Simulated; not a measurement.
# IrHf, PBE: a self-consistent calculation at fixed positions

Program: an electronic-structure code (development build), plane waves with its own PAW datasets. The cell is a known structure type with other elements put in, at an estimated volume. It was generated, and needn't be a real material.

## Input

Lengths are in Å, energies in eV and positions fractional. Keys for the starting density, mixing and convergence are left out.

```yaml
crystal:
  lattice:
    - [3.259818, 0.0, 0.0]
    - [0.0, 3.259818, 0.0]
    - [0.0, 0.0, 3.259818]
  atoms:
    - { symbol: Ir, position: [0.5, 0.5, 0.5] }
    - { symbol: Hf, position: [0.0, 0.0, 0.0] }
kpoints:
  mp_grid: { grid: [6, 6, 6], shift: [0.5, 0.5, 0.5] }
magnetization:
  spin_polarized: false
scf:
  occupations: { method: fermi_dirac }
  lower_state_search: "off"
hamiltonian:
  pseudopotentials: { kind: paw }
  xc: pbe
basis:
  ecutwfc: 420
```

## Result

- Free energy: -27658.3484 eV per cell, -13829.1742 eV per atom (its zero depends on the PAW datasets)
- Energy extrapolated to zero smearing: -27658.3057 eV per cell
- Valence electrons: 43
- k-points at the start of the run: 10
- Spin: not polarised

Electrons near each atom are the smooth valence density's integral over a sphere (radii in Å: Ir 1.40, Hf 1.40). The spheres may overlap, only waves up to 11 Å⁻¹ are summed, and the values aren't ionic charges.

| Atom | Electrons |
|---|---|
| Ir 1 | 16.10 |
| Hf 2 | 24.13 |

Long-wave Fourier components of the smooth valence density, as its integral over the cell times exp(-iG·r), in electrons:

| h k l | d, Å | Re | Im |
|---|---|---|---|
| 0 0 1 | 3.260 | 7.54 | 0.00 |
| 0 1 0 | 3.260 | 7.54 | 0.00 |
| 1 0 0 | 3.260 | 7.54 | 0.00 |
| 0 1 1 | 2.305 | 21.2 | 0.00 |
| 0 1 -1 | 2.305 | 21.2 | 0.00 |
| 1 0 1 | 2.305 | 21.2 | 0.00 |
| 1 0 -1 | 2.305 | 21.2 | 0.00 |
| 1 1 0 | 2.305 | 21.2 | 0.00 |
| 1 -1 0 | 2.305 | 21.2 | 0.00 |
| 1 1 1 | 1.882 | 6.29 | 0.00 |
| 1 1 -1 | 1.882 | 6.29 | 0.00 |
| 1 -1 1 | 1.882 | 6.29 | 0.00 |
| 1 -1 -1 | 1.882 | 6.29 | 0.00 |
| 0 0 2 | 1.630 | 12.7 | 0.00 |

This state isn't known to be the ground state.
